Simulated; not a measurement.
# Cl8Fe2K4, a composed functional: a self-consistent calculation at fixed positions

Program: an electronic-structure code (development build), plane waves with its own PAW datasets. The cell is a known structure type with other elements put in, at an estimated volume. It was generated, and needn't be a real material.

## Input

Lengths are in Å, energies in eV and positions fractional. Keys for the starting density, mixing and convergence are left out.

```yaml
crystal:
  lattice:
    - [-6.71148301, 0.0, 0.0]
    - [0.0, -6.71148301, 0.0]
    - [3.35574101, 0.0, 7.23743906]
  atoms:
    - { symbol: Cl, position: [0.7676, 0.7676, 0.0] }
    - { symbol: Cl, position: [0.2324, 0.2324, 0.0] }
    - { symbol: Cl, position: [0.2676, 0.7324, 0.0] }
    - { symbol: Cl, position: [0.7324, 0.2676, 0.0] }
    - { symbol: Fe, position: [0.0, 0.0, 0.0] }
    - { symbol: Fe, position: [0.5, 0.5, 0.0] }
    - { symbol: Cl, position: [0.1523, 0.0, 0.3046] }
    - { symbol: Cl, position: [0.3477, 0.5, 0.6954] }
    - { symbol: Cl, position: [0.8477, 0.0, 0.6954] }
    - { symbol: Cl, position: [0.6523, 0.5, 0.3046] }
    - { symbol: K, position: [0.3568, 0.0, 0.7136] }
    - { symbol: K, position: [0.1432, 0.5, 0.2864] }
    - { symbol: K, position: [0.6432, 0.0, 0.2864] }
    - { symbol: K, position: [0.8568, 0.5, 0.7136] }
kpoints:
  mp_grid: { grid: [3, 3, 3], shift: [0.0, 0.5, 0.0] }
magnetization:
  spin_polarized: false
scf:
  occupations: { method: fermi_dirac }
  lower_state_search: "off"
hamiltonian:
  pseudopotentials: { kind: paw }
  xc: { exchange: r2scan, correlation: pbesol }
basis:
  ecutwfc: 500
```

## Result

- Free energy: -23877.1559 eV per cell, -1705.5111 eV per atom (its zero depends on the PAW datasets)
- Energy extrapolated to zero smearing: -23877.1507 eV per cell
- Valence electrons: 124
- k-points at the start of the run: 8
- Spin: not polarised

Electrons near each atom are the smooth valence density's integral over a sphere (radii in Å: Cl 1.28, Fe 1.40, K 1.40). The spheres may overlap, only waves up to 11 Å⁻¹ are summed, and the values aren't ionic charges.

| Atom | Electrons |
|---|---|
| Cl 1 | 6.39 |
| Cl 2 | 6.39 |
| Cl 3 | 6.39 |
| Cl 4 | 6.39 |
| Fe 5 | 15.94 |
| Fe 6 | 15.94 |
| Cl 7 | 6.36 |
| Cl 8 | 6.36 |
| Cl 9 | 6.36 |
| Cl 10 | 6.36 |
| K 11 | 7.83 |
| K 12 | 7.83 |
| K 13 | 7.83 |
| K 14 | 7.83 |

Long-wave Fourier components of the smooth valence density, as its integral over the cell times exp(-iG·r), in electrons:

| h k l | d, Å | Re | Im |
|---|---|---|---|
| 0 0 1 | 7.237 | 39.3 | 0.00 |
| 1 1 0 | 4.510 | 22.7 | 0.00 |
| 1 1 -1 | 4.510 | 22.7 | 0.00 |
| 1 -1 0 | 4.510 | 22.7 | 0.00 |
| 1 -1 -1 | 4.510 | 22.7 | 0.00 |
| 0 0 2 | 3.619 | 7.55 | 0.00 |
| 1 1 1 | 3.383 | 28.4 | 0.00 |
| 1 1 -2 | 3.383 | 28.4 | 0.00 |
| 1 -1 1 | 3.383 | 28.4 | 0.00 |
| 1 -1 -2 | 3.383 | 28.4 | 0.00 |
| 0 2 0 | 3.356 | 46.7 | 0.00 |
| 2 0 -1 | 3.356 | 46.7 | 0.00 |
| 0 2 1 | 3.044 | -0.71 | 0.00 |
| 0 2 -1 | 3.044 | -0.71 | 0.00 |

This state isn't known to be the ground state.
